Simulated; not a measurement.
# Nb4O5FK, r2SCAN +U: a self-consistent calculation at fixed positions

Program: an electronic-structure code (development build), plane waves with its own PAW datasets. The cell is a slab in vacuum. It was generated, and needn't be a real material.

## Input

Lengths are in Å, energies in eV and positions fractional. Keys for the starting density, mixing and convergence are left out.

```yaml
crystal:
  lattice:
    - [5.732114, 0.0, 0.0]
    - [-2.910141, -8.709318, 0.0]
    - [0.0, 0.0, 19.04828813]
  atoms:
    - { symbol: Nb, position: [0.660042, 0.95357, 0.48343254] }
    - { symbol: Nb, position: [0.16423, 0.951568, 0.4841901] }
    - { symbol: O, position: [0.390714, 0.897085, 0.55376568] }
    - { symbol: Nb, position: [0.546703, 0.221348, 0.44806955] }
    - { symbol: Nb, position: [0.790254, 0.685829, 0.51836578] }
    - { symbol: F, position: [0.671037, 0.452678, 0.48285514] }
    - { symbol: O, position: [0.286838, 0.18357, 0.51678344] }
    - { symbol: O, position: [0.788046, 0.179983, 0.51270252] }
    - { symbol: O, position: [0.068284, 0.732476, 0.44772355] }
    - { symbol: O, position: [0.554214, 0.741025, 0.44623433] }
    - { symbol: K, position: [0.156407, 0.449017, 0.48337138] }
kpoints:
  mp_grid: { grid: [4, 2, 1], shift: [0.0, 0.0, 0.0] }
magnetization:
  spin_polarized: false
scf:
  occupations: { method: fermi_dirac, width: 0.018 }
  lower_state_search: "off"
hamiltonian:
  pseudopotentials: { kind: paw }
  xc: r2scan
  hubbard:
    projectors: all-electron-ortho-atomic
    sites: [{ species: Nb, l: d, u_eff: 2.36 }]
efield:
  axis: 3
  dipole_correction: true
basis:
  ecutwfc: 500
```

## Result

- Free energy: -23437.5016 eV per cell, -2130.6820 eV per atom (its zero depends on the PAW datasets)
- Energy extrapolated to zero smearing: -23437.5015 eV per cell
- Valence electrons: 98
- k-points at the start of the run: 6
- Spin: not polarised

Electrons near each atom are the smooth valence density's integral over a sphere (radii in Å: Nb 1.40, O 0.95, F 0.96, K 1.40). The spheres may overlap, only waves up to 11 Å⁻¹ are summed, and the values aren't ionic charges.

| Atom | Electrons |
|---|---|
| Nb 1 | 11.69 |
| Nb 2 | 11.55 |
| O 3 | 5.68 |
| Nb 4 | 11.61 |
| Nb 5 | 11.38 |
| F 6 | 6.77 |
| O 7 | 5.69 |
| O 8 | 5.70 |
| O 9 | 5.67 |
| O 10 | 5.67 |
| K 11 | 7.83 |

Eigenvalues of the Hubbard occupation matrices (for one spin):

- Nb 1 4d: 0.18 0.25 0.30 0.49 0.61
- Nb 2 4d: 0.15 0.24 0.31 0.49 0.62
- Nb 4 4d: 0.20 0.24 0.27 0.37 0.69
- Nb 5 4d: 0.16 0.21 0.25 0.35 0.82

Long-wave Fourier components of the smooth valence density, as the integral over the cell of the density times exp(-iG·r), in electrons:

| h k l | d, Å | Re | Im |
|---|---|---|---|
| 0 0 1 | 19.048 | -94.5 | -7.67 |
| 0 0 2 | 9.524 | 84.8 | 13.9 |
| 0 1 0 | 8.709 | 14.9 | 6.31 |
| 0 1 1 | 7.921 | -14.9 | -5.41 |
| 0 1 -1 | 7.921 | -13.4 | -6.35 |
| 0 1 2 | 6.427 | 13.3 | 3.65 |
| 0 1 -2 | 6.427 | 11.0 | 5.62 |
| 0 0 3 | 6.349 | -70.8 | -18.0 |
| 1 -1 0 | 5.453 | -3.89 | -14.7 |
| 1 0 0 | 5.437 | -11.1 | 8.37 |
| 1 -1 1 | 5.242 | 1.51 | 15.0 |
| 1 -1 -1 | 5.242 | 5.10 | 13.0 |
| 1 0 1 | 5.228 | 11.2 | -6.22 |
| 1 0 -1 | 5.228 | 9.24 | -10.4 |

This state isn't known to be the ground state.
